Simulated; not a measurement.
# KIrMo2, r2SCAN0: a self-consistent calculation at fixed positions

Program: an electronic-structure code (development build), plane waves with its own PAW datasets. The cell is a known structure type with other elements put in, then strained and with its atoms displaced. It was generated, and needn't be a real material.

## Input

Lengths are in Å, energies in eV and positions fractional. Keys for the starting density, mixing and convergence are left out.

```yaml
crystal:
  lattice:
    - [1.884633, 3.290803, -0.020041]
    - [-1.913736, 3.307606, -0.013552]
    - [-0.002204, -2.235046, 6.963117]
  atoms:
    - { symbol: K, position: [0.47253, 0.501675, 0.521122] }
    - { symbol: Ir, position: [0.971842, 0.95091, 0.962182] }
    - { symbol: Mo, position: [0.232736, 0.283638, 0.779225] }
    - { symbol: Mo, position: [0.647233, 0.761497, 0.212965] }
kpoints:
  mp_grid: { grid: [3, 3, 2], shift: [0, 0, 0] }
magnetization:
  spin_polarized: false
scf:
  occupations: { method: fermi_dirac }
hamiltonian:
  pseudopotentials: { kind: paw }
  xc: r2scan0
basis:
  ecutwfc: 500
```

## Result

The hybrid ran on the mesh above. Its free energy and density were then corrected to a 6×6×3 mesh, by adding the change that an r2SCAN run showed between the two meshes.

- Free energy: -23411.3333 eV per cell, -5852.8333 eV per atom (its zero depends on the PAW datasets)
- Valence electrons: 54
- k-points at the start of the run: 10
- Spin: not polarised

Electrons near each atom are the smooth valence density's integral over a sphere (radii in Å: K 1.40, Ir 1.40, Mo 1.40). The spheres may overlap, only waves up to 11 Å⁻¹ are summed, and the values aren't ionic charges.

| Atom | Electrons |
|---|---|
| K 1 | 8.12 |
| Ir 2 | 16.11 |
| Mo 3 | 12.66 |
| Mo 4 | 12.27 |

Long-wave Fourier components of the smooth valence density, as its integral over the cell times exp(-iG·r), in electrons:

| h k l | d, Å | Re | Im |
|---|---|---|---|
| 0 0 1 | 6.952 | 12.3 | 4.74 |
| 0 0 2 | 3.476 | -0.42 | 3.00 |
| 1 1 -1 | 3.264 | 7.43 | 1.58 |
| 0 1 0 | 3.263 | 3.69 | 3.45 |
| 1 0 0 | 3.235 | 1.16 | -0.71 |
| 0 1 -1 | 3.152 | -0.11 | 4.07 |
| 1 1 0 | 3.136 | -0.44 | 2.17 |
| 1 0 -1 | 3.135 | 0.32 | -4.63 |
| 1 1 -2 | 2.801 | 27.2 | 4.55 |
| 0 1 1 | 2.788 | 25.8 | 2.52 |
| 1 0 1 | 2.766 | 24.2 | 8.73 |
| 0 1 -2 | 2.593 | -0.35 | -1.66 |
| 1 0 -2 | 2.588 | 2.17 | -4.95 |
| 1 1 1 | 2.575 | -4.58 | 3.67 |

This state isn't known to be the ground state.
